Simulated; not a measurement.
# Ru4Li2O12Ag6, PBE: a self-consistent calculation at fixed positions

Program: an electronic-structure code (development build), plane waves with its own PAW datasets. The cell is a slab in vacuum. It was generated, and needn't be a real material.

## Input

Lengths are in Å, energies in eV and positions fractional. Keys for the starting density, mixing and convergence are left out.

```yaml
crystal:
  lattice:
    - [5.027887, 0.0, 0.0]
    - [-0.974885, -6.347143, 0.0]
    - [0.0, 0.0, 18.626272]
  atoms:
    - { symbol: Ru, position: [0.667648, 0.831955, 0.20123], spin: 2.0 }
    - { symbol: Ru, position: [0.101775, 0.696863, 0.432434], spin: -2.0 }
    - { symbol: Ru, position: [0.764175, 0.968321, 0.037585], spin: 2.0 }
    - { symbol: Ru, position: [0.179498, 0.823806, 0.279228], spin: -2.0 }
    - { symbol: Li, position: [0.241719, 0.92079, 0.12376], spin: 0.0 }
    - { symbol: Li, position: [0.635258, 0.772223, 0.343484], spin: 0.0 }
    - { symbol: O, position: [0.393892, 0.01722, 0.218462], spin: 0.0 }
    - { symbol: O, position: [0.825658, 0.853965, 0.451], spin: 0.0 }
    - { symbol: O, position: [0.034827, 0.825105, 0.044366], spin: 0.0 }
    - { symbol: O, position: [0.471076, 0.644535, 0.274081], spin: 0.0 }
    - { symbol: O, position: [0.453932, 0.117913, 0.060804], spin: 0.0 }
    - { symbol: O, position: [0.886991, 0.973105, 0.294746], spin: 0.0 }
    - { symbol: O, position: [0.553127, 0.761586, 0.111956], spin: 0.0 }
    - { symbol: O, position: [0.974003, 0.599057, 0.324076], spin: 0.0 }
    - { symbol: O, position: [0.021489, 0.730445, 0.188302], spin: 0.0 }
    - { symbol: O, position: [0.444801, 0.560216, 0.407475], spin: 0.0 }
    - { symbol: O, position: [0.890938, 0.03226, 0.15653], spin: 0.0 }
    - { symbol: O, position: [0.312682, 0.923763, 0.37744], spin: 0.0 }
    - { symbol: Ag, position: [0.548094, 0.437153, 0.085899], spin: 0.0 }
    - { symbol: Ag, position: [0.910455, 0.24447, 0.32824], spin: 0.0 }
    - { symbol: Ag, position: [0.927928, 0.355943, 0.164475], spin: 0.0 }
    - { symbol: Ag, position: [0.393032, 0.201689, 0.401788], spin: 0.0 }
    - { symbol: Ag, position: [0.977136, 0.478707, 0.011762], spin: 0.0 }
    - { symbol: Ag, position: [0.447989, 0.351768, 0.241117], spin: 0.0 }
kpoints:
  mp_grid: { grid: [4, 3, 1], shift: [0.5, 0.5, 0.0] }
magnetization:
  spin_polarized: true
scf:
  occupations: { method: gaussian, width: 0.0413 }
hamiltonian:
  pseudopotentials: { kind: paw }
  xc: pbe
basis:
  ecutwfc: 420
```

## Result

- Free energy: -76252.6972 eV per cell, -3177.1957 eV per atom (its zero depends on the PAW datasets)
- Energy extrapolated to zero smearing: -76252.6910 eV per cell
- Valence electrons: 256
- k-points at the start of the run: 6
- Spin: collinear

Electrons near each atom are the smooth valence density's integral over a sphere (radii in Å: Ru 1.40, Li 1.40, O 0.95, Ag 1.40). The spheres may overlap, only waves up to 11 Å⁻¹ are summed, and the values aren't ionic charges. The spin moments are the program's own, from other spheres that don't overlap.

| Atom | Electrons | Spin moment, μB |
|---|---|---|
| Ru 1 | 16.38 | 0.65 |
| Ru 2 | 15.19 | -0.80 |
| Ru 3 | 15.39 | 1.00 |
| Ru 4 | 16.33 | -0.77 |
| Li 5 | 4.30 | 0.00 |
| Li 6 | 4.64 | 0.00 |
| O 7 | 5.75 | -0.04 |
| O 8 | 5.49 | -0.27 |
| O 9 | 5.67 | 0.14 |
| O 10 | 5.80 | 0.01 |
| O 11 | 5.56 | 0.04 |
| O 12 | 5.83 | -0.04 |
| O 13 | 5.76 | 0.16 |
| O 14 | 5.67 | -0.08 |
| O 15 | 5.70 | -0.03 |
| O 16 | 5.48 | -0.13 |
| O 17 | 5.75 | 0.16 |
| O 18 | 5.81 | -0.04 |
| Ag 19 | 18.21 | 0.01 |
| Ag 20 | 18.34 | -0.01 |
| Ag 21 | 18.12 | 0.01 |
| Ag 22 | 18.33 | -0.01 |
| Ag 23 | 17.94 | 0.01 |
| Ag 24 | 18.20 | 0.01 |

Long-wave Fourier components of the smooth valence density, as the integral over the cell of the density times exp(-iG·r), in electrons:

| h k l | d, Å | Re | Im |
|---|---|---|---|
| 0 0 1 | 18.626 | 26.9 | -169 |
| 0 0 2 | 9.313 | -16.6 | -4.01 |
| 0 1 0 | 6.347 | -4.66 | 3.36 |
| 0 0 3 | 6.209 | 24.1 | -36.8 |
| 0 1 1 | 6.008 | -12.5 | -8.13 |
| 0 1 -1 | 6.008 | -11.1 | -4.04 |
| 0 1 2 | 5.245 | -9.32 | 11.8 |
| 0 1 -2 | 5.245 | -8.30 | -3.18 |
| 1 0 0 | 4.970 | 9.60 | 11.5 |
| 1 0 1 | 4.802 | 7.03 | 36.2 |
| 1 0 -1 | 4.802 | 0.06 | 32.9 |
| 0 0 4 | 4.657 | 5.54 | -4.56 |
| 0 1 3 | 4.438 | -3.98 | -5.89 |
| 0 1 -3 | 4.438 | 4.22 | -12.8 |

This state isn't known to be the ground state.
